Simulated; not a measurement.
# La3GaBr3, PBE: a self-consistent calculation at fixed positions

Program: an electronic-structure code (development build), plane waves with its own PAW datasets. The cell is a known structure type with other elements put in, then strained and with its atoms displaced. It was generated, and needn't be a real material.

## Input

Lengths are in Å, energies in eV and positions fractional. Keys for the starting density, mixing and convergence are left out.

```yaml
crystal:
  lattice:
    - [6.083444, 0.081081, 0.017715]
    - [0.081081, 5.998399, 0.022714]
    - [0.017715, 0.022714, 6.043515]
  atoms:
    - { symbol: La, position: [0.505972, 0.513798, 0.994501] }
    - { symbol: La, position: [0.004199, 0.479874, 0.573826] }
    - { symbol: La, position: [0.488386, 0.021574, 0.493561] }
    - { symbol: Ga, position: [0.497928, 0.550655, 0.5052] }
    - { symbol: Br, position: [0.469803, 0.990772, 0.993913] }
    - { symbol: Br, position: [0.97881, 0.52451, 0.022901] }
    - { symbol: Br, position: [0.972692, 0.008812, 0.460099] }
kpoints:
  mp_grid: { grid: [3, 3, 3], shift: [0.0, 0.5, 0.5] }
magnetization:
  spin_polarized: false
scf:
  occupations: { method: gaussian, width: 0.0225 }
  lower_state_search: "off"
hamiltonian:
  pseudopotentials: { kind: paw }
  xc: pbe
basis:
  ecutwfc: 420
```

## Result

- Free energy: -30891.7609 eV per cell, -4413.1087 eV per atom (its zero depends on the PAW datasets)
- Energy extrapolated to zero smearing: -30891.7600 eV per cell
- Valence electrons: 67
- k-points at the start of the run: 14
- Spin: not polarised

Electrons near each atom are the smooth valence density's integral over a sphere (radii in Å: La 1.40, Ga 1.40, Br 1.40). The spheres may overlap, only waves up to 11 Å⁻¹ are summed, and the values aren't ionic charges.

| Atom | Electrons |
|---|---|
| La 1 | 8.26 |
| La 2 | 8.27 |
| La 3 | 8.25 |
| Ga 4 | 12.16 |
| Br 5 | 6.17 |
| Br 6 | 6.21 |
| Br 7 | 6.16 |

Long-wave Fourier components of the smooth valence density, as its integral over the cell times exp(-iG·r), in electrons:

| h k l | d, Å | Re | Im |
|---|---|---|---|
| 1 0 0 | 6.082 | -14.6 | -0.01 |
| 0 0 1 | 6.043 | -13.6 | 2.07 |
| 0 1 0 | 5.997 | -13.9 | 3.18 |
| 1 1 0 | 4.328 | -0.44 | -4.82 |
| 1 0 1 | 4.299 | 1.22 | 0.56 |
| 1 0 -1 | 4.275 | 0.54 | -0.58 |
| 0 1 1 | 4.273 | -0.69 | -4.04 |
| 0 1 -1 | 4.241 | -1.07 | 3.96 |
| 1 -1 0 | 4.214 | -0.13 | 2.64 |
| 1 1 1 | 3.535 | -5.08 | -0.90 |
| 1 1 -1 | 3.503 | -6.04 | 3.33 |
| 1 -1 -1 | 3.459 | -5.05 | -2.83 |
| 1 -1 1 | 3.454 | -5.81 | -6.95 |
| 2 0 0 | 3.041 | 29.7 | 3.21 |

This state isn't known to be the ground state.
